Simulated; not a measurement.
# F6CrHg, r2SCAN: a self-consistent calculation at fixed positions

Program: an electronic-structure code (development build), plane waves with its own PAW datasets. The cell is strained, with displaced atoms. It was generated, and needn't be a real material.

## Input

Lengths are in Å, energies in eV and positions fractional. Keys for the starting density, mixing and convergence are left out.

```yaml
crystal:
  lattice:
    - [5.036003, -0.005075, -0.025081]
    - [-2.522397, 4.547559, -0.105514]
    - [-0.020327, -3.156413, 4.956482]
  atoms:
    - { symbol: F, position: [0.21891, 0.843429, 0.783359] }
    - { symbol: F, position: [0.938817, 0.164152, 0.778743] }
    - { symbol: F, position: [0.621685, 0.560119, 0.794241] }
    - { symbol: F, position: [0.759013, 0.144552, 0.217053] }
    - { symbol: F, position: [0.061094, 0.826492, 0.218593] }
    - { symbol: F, position: [0.381739, 0.453544, 0.206786] }
    - { symbol: Cr, position: [0.987459, 0.996657, 0.001454] }
    - { symbol: Hg, position: [0.504475, 0.989822, 0.489943] }
kpoints:
  mp_grid: { grid: [4, 5, 4], shift: [0.5, 0.0, 0.0] }
magnetization:
  spin_polarized: false
scf:
  occupations: { method: fermi_dirac, width: 0.1255 }
  lower_state_search: "off"
hamiltonian:
  pseudopotentials: { kind: paw }
  xc: r2scan
basis:
  ecutwfc: 500
```

## Result

- Free energy: -22068.2572 eV per cell, -2758.5322 eV per atom (its zero depends on the PAW datasets)
- Energy extrapolated to zero smearing: -22068.0339 eV per cell
- Valence electrons: 76
- k-points at the start of the run: 40
- Spin: not polarised

Electrons near each atom are the smooth valence density's integral over a sphere (radii in Å: F 0.96, Cr 1.40, Hg 1.40). The spheres may overlap, only waves up to 11 Å⁻¹ are summed, and the values aren't ionic charges.

| Atom | Electrons |
|---|---|
| F 1 | 6.68 |
| F 2 | 6.68 |
| F 3 | 6.71 |
| F 4 | 6.71 |
| F 5 | 6.68 |
| F 6 | 6.71 |
| Cr 7 | 14.32 |
| Hg 8 | 18.33 |

Long-wave Fourier components of the smooth valence density, as its integral over the cell times exp(-iG·r), in electrons:

| h k l | d, Å | Re | Im |
|---|---|---|---|
| 0 0 1 | 4.873 | 3.76 | -1.12 |
| 0 1 -1 | 4.401 | -2.05 | 0.51 |
| 1 -1 0 | 4.201 | -0.67 | 2.03 |
| 1 0 0 | 4.174 | -0.47 | 1.45 |
| 1 0 -1 | 3.827 | 25.5 | -1.35 |
| 1 -1 1 | 3.803 | 27.2 | 0.71 |
| 0 1 0 | 3.770 | 26.2 | 2.09 |
| 0 1 -2 | 2.922 | 21.0 | -1.00 |
| 1 -1 -1 | 2.791 | 20.6 | -1.95 |
| 1 0 1 | 2.766 | 19.6 | 1.84 |
| 1 -2 1 | 2.597 | 4.44 | -0.64 |
| 1 1 -1 | 2.592 | 4.39 | 0.57 |
| 2 -1 0 | 2.518 | 4.81 | -0.95 |
| 1 0 -2 | 2.474 | -4.97 | 2.09 |

This state isn't known to be the ground state.
